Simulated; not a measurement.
# Eu, PBE: a self-consistent calculation at fixed positions

Program: an electronic-structure code (development build), plane waves with its own PAW datasets. The system is an isolated atom, molecule or cluster in a periodic box.

## Input

Lengths are in Å, energies in eV and positions fractional. Keys for the starting density, mixing and convergence are left out.

```yaml
crystal:
  lattice:
    - [9.047649, 0.0, 0.0]
    - [0.0, 8.260558, 0.0]
    - [0.0, 0.0, 6.367649]
  atoms:
    - { symbol: Eu, position: [0.662195, 0.984135, 0.804639] }
kpoints:
  mp_grid: { grid: [1, 1, 1], shift: [0.0, 0.0, 0.0] }
magnetization:
  spin_polarized: false
scf:
  occupations: { method: fermi_dirac }
  lower_state_search: "off"
hamiltonian:
  pseudopotentials: { kind: paw }
  xc: pbe
basis:
  ecutwfc: 420
```

## Result

- Free energy: -8757.8058 eV per cell, -8757.8058 eV per atom (its zero depends on the PAW datasets)
- Energy extrapolated to zero smearing: -8757.3210 eV per cell
- Valence electrons: 17
- k-points at the start of the run: 1
- Spin: not polarised

Electrons near each atom are the smooth valence density's integral over a sphere (radii in Å: Eu 1.40). The spheres may overlap, only waves up to 11 Å⁻¹ are summed, and the values aren't ionic charges.

| Atom | Electrons |
|---|---|
| Eu 1 | 14.64 |

Long-wave Fourier components of the smooth valence density, as its integral over the cell times exp(-iG·r), in electrons:

| h k l | d, Å | Re | Im |
|---|---|---|---|
| 1 0 0 | 9.048 | -8.14 | 13.2 |
| 0 1 0 | 8.261 | 15.2 | 1.52 |
| 0 0 1 | 6.368 | 4.75 | 13.3 |
| 1 1 0 | 6.100 | -8.59 | 11.3 |
| 1 -1 0 | 6.100 | -6.19 | 12.8 |
| 1 0 1 | 5.207 | -13.0 | -2.75 |
| 1 0 -1 | 5.207 | 8.30 | 10.4 |
| 0 1 1 | 5.043 | 3.16 | 12.7 |
| 0 1 -1 | 5.043 | 5.62 | -11.8 |
| 2 0 0 | 4.524 | -5.72 | -11.3 |
| 1 1 1 | 4.405 | -11.8 | -3.76 |
| 1 1 -1 | 4.405 | 6.75 | 10.4 |
| 1 -1 1 | 4.405 | -12.3 | -1.35 |
| 1 -1 -1 | 4.405 | 8.68 | 8.85 |

This state isn't known to be the ground state.
